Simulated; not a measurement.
# B2Au, a composed functional: a self-consistent calculation at fixed positions

Program: an electronic-structure code (development build), plane waves with its own PAW datasets. The cell is strained, with displaced atoms. It was generated, and needn't be a real material.

## Input

Lengths are in Å, energies in eV and positions fractional. Keys for the starting density, mixing and convergence are left out.

```yaml
crystal:
  lattice:
    - [3.140991, 0.009633, -0.008909]
    - [-1.562153, 2.770662, -0.012091]
    - [-0.009988, -0.021418, 3.52904]
  atoms:
    - { symbol: B, position: [0.33785, 0.669998, 0.489452] }
    - { symbol: B, position: [0.67587, 0.329301, 0.498452] }
    - { symbol: Au, position: [0.009684, 0.023217, 0.985223] }
kpoints:
  mp_grid: { grid: [7, 6, 5], shift: [0.5, 0.5, 0.5] }
magnetization:
  spin_polarized: false
scf:
  occupations: { method: fermi_dirac }
  lower_state_search: "off"
hamiltonian:
  pseudopotentials: { kind: paw }
  xc: { exchange: { slater: 0.33, rpbe: 0.67 }, correlation: lyp }
basis:
  ecutwfc: 420
```

## Result

- Free energy: -13323.4105 eV per cell, -4441.1368 eV per atom (its zero depends on the PAW datasets)
- Energy extrapolated to zero smearing: -13323.3881 eV per cell
- Valence electrons: 25
- k-points at the start of the run: 105
- Spin: not polarised

Electrons near each atom are the smooth valence density's integral over a sphere (radii in Å: B 1.15, Au 1.40). The spheres may overlap, only waves up to 11 Å⁻¹ are summed, and the values aren't ionic charges.

| Atom | Electrons |
|---|---|
| B 1 | 3.04 |
| B 2 | 3.04 |
| Au 3 | 17.97 |

Long-wave Fourier components of the smooth valence density, as its integral over the cell times exp(-iG·r), in electrons:

| h k l | d, Å | Re | Im |
|---|---|---|---|
| 0 0 1 | 3.529 | 9.69 | 1.09 |
| 0 1 0 | 2.775 | 9.61 | -1.59 |
| 1 0 0 | 2.741 | 9.59 | -0.60 |
| 1 -1 0 | 2.727 | 9.40 | 0.97 |
| 0 1 -1 | 2.194 | 8.60 | -1.98 |
| 1 0 -1 | 2.176 | 8.68 | -1.30 |
| 0 1 1 | 2.169 | 8.72 | -0.41 |
| 1 -1 1 | 2.159 | 8.62 | 1.43 |
| 1 -1 -1 | 2.156 | 8.68 | -0.11 |
| 1 0 1 | 2.153 | 8.57 | 0.25 |
| 0 0 2 | 1.764 | 6.28 | 1.10 |
| 1 1 0 | 1.598 | 4.40 | -0.92 |
| 1 -2 0 | 1.590 | 4.35 | 1.00 |
| 2 -1 0 | 1.571 | 4.32 | 0.10 |

This state isn't known to be the ground state.
